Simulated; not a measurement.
# O2, PBE: a self-consistent calculation at fixed positions

Program: an electronic-structure code (development build), plane waves with its own PAW datasets. The system is an isolated atom, molecule or cluster in a periodic box.

## Input

Lengths are in Å, energies in eV and positions fractional. Keys for the starting density, mixing and convergence are left out.

```yaml
crystal:
  lattice:
    - [8.252517, 0.0, 0.0]
    - [0.0, 7.854304, 0.0]
    - [0.0, 0.0, 7.81833]
  atoms:
    - { symbol: O, position: [0.316967, 0.620693, 0.06762] }
    - { symbol: O, position: [0.14951, 0.628809, 0.985428] }
kpoints:
  mp_grid: { grid: [1, 1, 1], shift: [0.0, 0.0, 0.0] }
magnetization:
  spin_polarized: false
scf:
  occupations: { method: fermi_dirac }
  lower_state_search: "off"
hamiltonian:
  pseudopotentials: { kind: paw }
  xc: pbe
basis:
  ecutwfc: 420
```

## Result

- Free energy: -1127.3484 eV per cell, -563.6742 eV per atom (its zero depends on the PAW datasets)
- Energy extrapolated to zero smearing: -1127.2098 eV per cell
- Valence electrons: 12
- k-points at the start of the run: 1
- Spin: not polarised

Electrons near each atom are the smooth valence density's integral over a sphere (radii in Å: O 0.95). The spheres may overlap, only waves up to 11 Å⁻¹ are summed, and the values aren't ionic charges.

| Atom | Electrons |
|---|---|
| O 1 | 5.24 |
| O 2 | 5.24 |

Long-wave Fourier components of the smooth valence density, as its integral over the cell times exp(-iG·r), in electrons:

| h k l | d, Å | Re | Im |
|---|---|---|---|
| 1 0 0 | 8.252 | 1.04 | -9.82 |
| 0 1 0 | 7.854 | -8.02 | 8.00 |
| 0 0 1 | 7.818 | 10.8 | -1.82 |
| 1 1 0 | 5.689 | 5.94 | 7.37 |
| 1 -1 0 | 5.689 | -7.14 | 5.79 |
| 1 0 1 | 5.676 | -0.47 | -7.64 |
| 1 0 -1 | 5.676 | 2.79 | -10.0 |
| 0 1 1 | 5.541 | -6.06 | 8.48 |
| 0 1 -1 | 5.541 | -8.39 | 5.95 |
| 1 1 1 | 4.600 | 5.55 | 4.93 |
| 1 1 -1 | 4.600 | 4.85 | 8.63 |
| 1 -1 1 | 4.600 | -4.67 | 5.30 |
| 1 -1 -1 | 4.600 | -8.49 | 4.81 |
| 2 0 0 | 4.126 | -4.78 | -1.02 |

This state isn't known to be the ground state.
